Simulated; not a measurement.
# Cd2Au2S4Cs2, revPBE: a self-consistent calculation at fixed positions

Program: an electronic-structure code (development build), plane waves with its own PAW datasets. The cell is strained, with displaced atoms. It was generated, and needn't be a real material.

## Input

Lengths are in Å, energies in eV and positions fractional. Keys for the starting density, mixing and convergence are left out.

```yaml
crystal:
  lattice:
    - [6.654083, 0.000296, 0.000613]
    - [3.326726, -7.110746, -0.001117]
    - [-0.000562, -0.001222, -6.109618]
  atoms:
    - { symbol: Cd, position: [0.738944, 0.027583, 0.503489] }
    - { symbol: Cd, position: [0.246888, 0.00997, 0.484247] }
    - { symbol: Au, position: [0.451974, 0.02534, 0.008146] }
    - { symbol: Au, position: [0.984614, 0.001484, 0.029383] }
    - { symbol: S, position: [0.612162, 0.778281, 0.717549] }
    - { symbol: S, position: [0.88572, 0.206025, 0.727185] }
    - { symbol: S, position: [0.405005, 0.184044, 0.296074] }
    - { symbol: S, position: [0.103251, 0.780062, 0.254371] }
    - { symbol: Cs, position: [0.277874, 0.501628, 0.765137] }
    - { symbol: Cs, position: [0.761374, 0.518806, 0.240153] }
kpoints:
  mp_grid: { grid: [3, 3, 3], shift: [0.0, 0.0, 0.0] }
magnetization:
  spin_polarized: false
scf:
  occupations: { method: gaussian, width: 0.0959 }
  lower_state_search: "off"
hamiltonian:
  pseudopotentials: { kind: paw }
  xc: revpbe
basis:
  ecutwfc: 420
```

## Result

- Free energy: -57818.7663 eV per cell, -5781.8766 eV per atom (its zero depends on the PAW datasets)
- Energy extrapolated to zero smearing: -57818.7663 eV per cell
- Valence electrons: 120
- k-points at the start of the run: 14
- Spin: not polarised

Electrons near each atom are the smooth valence density's integral over a sphere (radii in Å: Cd 1.40, Au 1.40, S 1.32, Cs 1.40). The spheres may overlap, only waves up to 11 Å⁻¹ are summed, and the values aren't ionic charges.

| Atom | Electrons |
|---|---|
| Cd 1 | 18.79 |
| Cd 2 | 18.75 |
| Au 3 | 18.05 |
| Au 4 | 18.15 |
| S 5 | 5.26 |
| S 6 | 5.41 |
| S 7 | 5.80 |
| S 8 | 5.62 |
| Cs 9 | 6.70 |
| Cs 10 | 6.70 |

Long-wave Fourier components of the smooth valence density, as its integral over the cell times exp(-iG·r), in electrons:

| h k l | d, Å | Re | Im |
|---|---|---|---|
| 0 1 0 | 7.111 | 62.1 | -5.73 |
| 0 0 1 | 6.110 | -4.68 | -5.22 |
| 1 0 0 | 6.027 | -1.08 | -2.56 |
| 1 1 0 | 6.027 | 0.97 | -0.92 |
| 0 1 1 | 4.635 | -3.46 | -3.37 |
| 0 1 -1 | 4.633 | -5.08 | 7.56 |
| 1 0 -1 | 4.291 | 4.19 | -0.05 |
| 1 1 1 | 4.291 | -2.03 | 0.09 |
| 1 1 -1 | 4.291 | 1.97 | -1.09 |
| 1 0 1 | 4.290 | 0.16 | -6.73 |
| 1 -1 0 | 3.861 | -0.80 | -5.60 |
| 1 2 0 | 3.861 | 2.36 | 0.78 |
| 0 2 0 | 3.555 | 50.9 | -14.2 |
| 2 1 0 | 3.327 | 14.6 | 7.17 |

This state isn't known to be the ground state.
